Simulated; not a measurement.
# Ag2Sb2Eu2, a composed functional: a self-consistent calculation at fixed positions

Program: an electronic-structure code (development build), plane waves with its own PAW datasets. The cell is a known structure type with other elements put in, at an estimated volume. It was generated, and needn't be a real material.

## Input

Lengths are in Å, energies in eV and positions fractional. Keys for the starting density, mixing and convergence are left out.

```yaml
crystal:
  lattice:
    - [2.31596661, 4.01136946, 0.0]
    - [-2.31596661, 4.01136946, 0.0]
    - [0.0, 0.0, 8.4913498]
  atoms:
    - { symbol: Ag, position: [0.3333, 0.3334, 0.75] }
    - { symbol: Ag, position: [0.6666, 0.6667, 0.25] }
    - { symbol: Sb, position: [0.3333, 0.3334, 0.25] }
    - { symbol: Sb, position: [0.6666, 0.6667, 0.75] }
    - { symbol: Eu, position: [0.0, 0.0, 0.0], spin: 7.0 }
    - { symbol: Eu, position: [0.0, 0.0, 0.5], spin: 7.0 }
kpoints:
  mp_grid: { grid: [3, 3, 1], shift: [0, 0, 0] }
magnetization:
  spin_polarized: true
scf:
  occupations: { method: fermi_dirac, width: 0.0353 }
hamiltonian:
  pseudopotentials: { kind: paw }
  xc:
    exchange: pbe
    correlation: pbe
    exx: { coeff: 0.15, omega: 0.18 }
basis:
  ecutwfc: 420
```

## Result

The hybrid ran on the mesh above. Its free energy and density were then corrected to a 5×5×2 mesh, by adding the change that a PBE run showed between the two meshes.

- Free energy: -45699.3078 eV per cell, -7616.5513 eV per atom (its zero depends on the PAW datasets)
- Valence electrons: 102
- k-points at the start of the run: 4
- Spin: collinear
- Total spin moment of the cell: about 14.1 μB

Electrons near each atom are the smooth valence density's integral over a sphere (radii in Å: Ag 1.40, Sb 1.40, Eu 1.40). The spheres may overlap, only waves up to 11 Å⁻¹ are summed, and the values aren't ionic charges. The spin moments are the program's own, from other spheres that don't overlap.

| Atom | Electrons | Spin moment, μB |
|---|---|---|
| Ag 1 | 18.22 | 0.02 |
| Ag 2 | 18.22 | 0.02 |
| Sb 3 | 13.30 | -0.02 |
| Sb 4 | 13.30 | -0.02 |
| Eu 5 | 14.81 | 6.98 |
| Eu 6 | 14.81 | 6.98 |

Long-wave Fourier components of the smooth valence density, as its integral over the cell times exp(-iG·r), in electrons:

| h k l | d, Å | Re | Im |
|---|---|---|---|
| 0 0 2 | 4.246 | -28.3 | 0.00 |
| 0 1 0 | 4.011 | -1.93 | 0.01 |
| 1 0 0 | 4.011 | -1.93 | -0.01 |
| 1 1 0 | 4.011 | -1.91 | 0.00 |
| 0 1 1 | 3.627 | 6.80 | 0.00 |
| 0 1 -1 | 3.627 | -6.80 | 0.00 |
| 1 0 1 | 3.627 | 6.80 | 0.00 |
| 1 0 -1 | 3.627 | -6.80 | 0.00 |
| 1 1 1 | 3.627 | -6.80 | 0.00 |
| 1 1 -1 | 3.627 | 6.80 | 0.00 |
| 0 1 2 | 2.916 | 40.1 | -0.01 |
| 0 1 -2 | 2.916 | 40.1 | -0.01 |
| 1 0 2 | 2.916 | 40.1 | 0.01 |
| 1 0 -2 | 2.916 | 40.1 | 0.01 |

This state isn't known to be the ground state.
